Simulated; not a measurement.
# S6P2Ag2, r2SCAN: a self-consistent calculation at fixed positions

Program: an electronic-structure code (development build), plane waves with its own PAW datasets. The cell matches entry 2105351 of the Crystallography Open Database, at 1.024 times its volume per atom.

## Input

Lengths are in Å, energies in eV and positions fractional. Keys for the starting density, mixing and convergence are left out.

```yaml
crystal:
  lattice:
    - [5.650435, 3.527364, 0.0]
    - [5.650435, -3.527364, 0.0]
    - [1.582495, -3.527364, -5.430638]
  atoms:
    - { symbol: S, position: [0.1818, 0.1349, 0.0469] }
    - { symbol: S, position: [0.8182, 0.8651, 0.9531] }
    - { symbol: P, position: [0.3455, 0.937, 0.4085] }
    - { symbol: P, position: [0.6545, 0.063, 0.5915] }
    - { symbol: S, position: [0.279, 0.221, 0.5] }
    - { symbol: S, position: [0.721, 0.779, 0.5] }
    - { symbol: S, position: [0.2905, 0.6485, 0.642] }
    - { symbol: S, position: [0.7095, 0.3515, 0.358] }
    - { symbol: Ag, position: [0.2715, 0.7285, 0.0] }
    - { symbol: Ag, position: [0.7285, 0.2715, 0.0] }
kpoints:
  mp_grid: { grid: [3, 4, 4], shift: [0.0, 0.5, 0.0] }
magnetization:
  spin_polarized: false
scf:
  occupations: { method: fermi_dirac }
  lower_state_search: "off"
hamiltonian:
  pseudopotentials: { kind: paw }
  xc: r2scan
basis:
  ecutwfc: 500
```

## Result

- Free energy: -22163.4815 eV per cell, -2216.3482 eV per atom (its zero depends on the PAW datasets)
- Energy extrapolated to zero smearing: -22163.4814 eV per cell
- Valence electrons: 84
- k-points at the start of the run: 24
- Spin: not polarised

Electrons near each atom are the smooth valence density's integral over a sphere (radii in Å: S 1.32, P 1.39, Ag 1.40). The spheres may overlap, only waves up to 11 Å⁻¹ are summed, and the values aren't ionic charges.

| Atom | Electrons |
|---|---|
| S 1 | 5.47 |
| S 2 | 5.47 |
| P 3 | 5.47 |
| P 4 | 5.47 |
| S 5 | 5.47 |
| S 6 | 5.47 |
| S 7 | 5.45 |
| S 8 | 5.45 |
| Ag 9 | 17.92 |
| Ag 10 | 17.92 |

Long-wave Fourier components of the smooth valence density, as the integral over the cell of the density times exp(-iG·r), in electrons:

| h k l | d, Å | Re | Im |
|---|---|---|---|
| 0 1 1 | 5.563 | -8.64 | 0.00 |
| 1 0 0 | 5.563 | -8.64 | 0.00 |
| 0 0 1 | 5.431 | 21.2 | 0.00 |
| 1 1 0 | 5.425 | 27.3 | 0.00 |
| 1 0 -1 | 4.890 | 3.82 | 0.00 |
| 0 1 0 | 4.890 | 3.82 | 0.00 |
| 1 1 1 | 4.522 | 24.5 | 0.00 |
| 1 -1 -1 | 3.527 | -15.6 | 0.00 |
| 1 1 -1 | 3.393 | 33.6 | 0.00 |
| 0 1 2 | 3.322 | 3.81 | 0.00 |
| 1 0 1 | 3.322 | 3.81 | 0.00 |
| 1 2 1 | 3.319 | -10.6 | 0.00 |
| 2 1 0 | 3.319 | -10.6 | 0.00 |
| 1 -1 0 | 2.958 | -20.6 | 0.00 |

This state isn't known to be the ground state.
